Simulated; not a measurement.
# Cl8Ni2Cs4, PBE: a self-consistent calculation at fixed positions

Program: an electronic-structure code (development build), plane waves with its own PAW datasets. The cell is a known structure type with other elements put in, then strained and with its atoms displaced. It was generated, and needn't be a real material.

## Input

Lengths are in Å, energies in eV and positions fractional. Keys for the starting density, mixing and convergence are left out.

```yaml
crystal:
  lattice:
    - [-0.056934, 7.310639, -0.094519]
    - [7.861023, -3.716763, 0.032147]
    - [0.013984, 0.094387, -7.295048]
  atoms:
    - { symbol: Cl, position: [0.179019, 0.315057, 0.988884] }
    - { symbol: Cl, position: [0.361007, 0.721547, 0.522107] }
    - { symbol: Cl, position: [0.845022, 0.688425, 0.999839] }
    - { symbol: Cl, position: [0.633213, 0.282511, 0.514326] }
    - { symbol: Cl, position: [0.23476, 0.998495, 0.763671] }
    - { symbol: Cl, position: [0.276759, 0.00897, 0.257379] }
    - { symbol: Cl, position: [0.794237, 0.006553, 0.239332] }
    - { symbol: Cl, position: [0.719029, 0.00659, 0.732339] }
    - { symbol: Ni, position: [0.002654, 0.003158, 0.995339] }
    - { symbol: Ni, position: [0.50736, 0.992362, 0.491734] }
    - { symbol: Cs, position: [0.375092, 0.743524, 0.001354] }
    - { symbol: Cs, position: [0.159044, 0.299912, 0.504816] }
    - { symbol: Cs, position: [0.602272, 0.264967, 0.974192] }
    - { symbol: Cs, position: [0.847353, 0.716798, 0.508639] }
kpoints:
  mp_grid: { grid: [3, 3, 3], shift: [0.5, 0.0, 0.5] }
magnetization:
  spin_polarized: false
scf:
  occupations: { method: fermi_dirac }
  lower_state_search: "off"
hamiltonian:
  pseudopotentials: { kind: paw }
  xc: pbe
basis:
  ecutwfc: 420
```

## Result

- Free energy: -43016.9371 eV per cell, -3072.6384 eV per atom (its zero depends on the PAW datasets)
- Energy extrapolated to zero smearing: -43016.8829 eV per cell
- Valence electrons: 128
- k-points at the start of the run: 14
- Spin: not polarised

Electrons near each atom are the smooth valence density's integral over a sphere (radii in Å: Cl 1.28, Ni 1.38, Cs 1.40). The spheres may overlap, only waves up to 11 Å⁻¹ are summed, and the values aren't ionic charges.

| Atom | Electrons |
|---|---|
| Cl 1 | 6.19 |
| Cl 2 | 6.29 |
| Cl 3 | 6.18 |
| Cl 4 | 6.23 |
| Cl 5 | 6.23 |
| Cl 6 | 6.20 |
| Cl 7 | 6.22 |
| Cl 8 | 6.23 |
| Ni 9 | 17.22 |
| Ni 10 | 17.53 |
| Cs 11 | 6.72 |
| Cs 12 | 6.70 |
| Cs 13 | 6.73 |
| Cs 14 | 6.70 |

Long-wave Fourier components of the smooth valence density, as its integral over the cell times exp(-iG·r), in electrons:

| h k l | d, Å | Re | Im |
|---|---|---|---|
| 0 1 0 | 7.832 | 47.5 | -0.06 |
| 0 0 1 | 7.293 | 0.08 | 3.17 |
| 1 -1 0 | 6.663 | 0.59 | 0.05 |
| 1 0 0 | 6.583 | -4.60 | -1.24 |
| 0 1 1 | 5.348 | 0.67 | -2.07 |
| 0 1 -1 | 5.326 | -0.63 | -0.03 |
| 1 -1 1 | 4.974 | 31.5 | -3.83 |
| 1 0 1 | 4.949 | 29.5 | -3.21 |
| 1 -1 -1 | 4.867 | 30.4 | -2.12 |
| 1 0 -1 | 4.827 | 29.8 | -1.37 |
| 1 -2 0 | 4.280 | -1.55 | 3.44 |
| 1 1 0 | 4.217 | -3.41 | 1.14 |
| 0 2 0 | 3.916 | 16.0 | 1.36 |
| 1 -2 1 | 3.711 | 27.6 | 0.13 |

This state isn't known to be the ground state.
